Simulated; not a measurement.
# BiBePrBrO4, PBE: a self-consistent calculation at fixed positions

Program: an electronic-structure code (development build), plane waves with its own PAW datasets. The cell is a crystal's, with a point defect. It was generated, and needn't be a real material.

## Input

Lengths are in Å, energies in eV and positions fractional. Keys for the starting density, mixing and convergence are left out.

```yaml
crystal:
  lattice:
    - [3.657137, -0.045572, 0.000751]
    - [-0.045572, 3.71027, -0.039108]
    - [0.001761, -0.091683, 8.7685]
  atoms:
    - { symbol: Bi, position: [0.433528, 0.466197, 0.742728] }
    - { symbol: Be, position: [0.534376, 0.509215, 0.261588] }
    - { symbol: Pr, position: [0.059686, 0.028024, 0.990063] }
    - { symbol: Br, position: [0.989529, 0.005058, 0.510674] }
    - { symbol: O, position: [0.47138, 0.0007, 0.833619] }
    - { symbol: O, position: [0.021268, 0.474482, 0.846656] }
    - { symbol: O, position: [0.47658, 0.034259, 0.148644] }
    - { symbol: O, position: [0.010885, 0.517414, 0.151763] }
kpoints:
  mp_grid: { grid: [5, 5, 2], shift: [0.5, 0.0, 0.5] }
magnetization:
  spin_polarized: false
scf:
  occupations: { method: fermi_dirac }
  lower_state_search: "off"
hamiltonian:
  pseudopotentials: { kind: paw }
  xc: pbe
basis:
  ecutwfc: 420
```

## Result

- Free energy: -24475.6518 eV per cell, -3059.4565 eV per atom (its zero depends on the PAW datasets)
- Energy extrapolated to zero smearing: -24475.5068 eV per cell
- Valence electrons: 61
- k-points at the start of the run: 25
- Spin: not polarised

Electrons near each atom are the smooth valence density's integral over a sphere (radii in Å: Bi 1.40, Be 1.31, Pr 1.40, Br 1.40, O 0.95). The spheres may overlap, only waves up to 11 Å⁻¹ are summed, and the values aren't ionic charges.

| Atom | Electrons |
|---|---|
| Bi 1 | 13.76 |
| Be 2 | 1.28 |
| Pr 3 | 11.02 |
| Br 4 | 6.07 |
| O 5 | 5.97 |
| O 6 | 6.05 |
| O 7 | 5.65 |
| O 8 | 5.61 |

Long-wave Fourier components of the smooth valence density, as its integral over the cell times exp(-iG·r), in electrons:

| h k l | d, Å | Re | Im |
|---|---|---|---|
| 0 0 1 | 8.767 | 17.5 | 13.4 |
| 0 0 2 | 4.383 | -6.28 | -1.28 |
| 0 1 0 | 3.709 | 1.28 | -4.71 |
| 1 0 0 | 3.656 | 1.57 | -8.62 |
| 0 1 -1 | 3.442 | 0.96 | 5.45 |
| 0 1 1 | 3.390 | 5.32 | -8.83 |
| 1 0 1 | 3.375 | 7.50 | -11.2 |
| 1 0 -1 | 3.375 | -0.85 | 3.38 |
| 0 0 3 | 2.922 | -13.5 | -7.14 |
| 0 1 -2 | 2.861 | 14.6 | -0.02 |
| 1 0 2 | 2.808 | 15.0 | 3.45 |
| 1 0 -2 | 2.808 | 14.2 | 0.57 |
| 0 1 2 | 2.803 | 14.6 | 1.83 |
| 1 -1 0 | 2.637 | -2.59 | -0.60 |

This state isn't known to be the ground state.
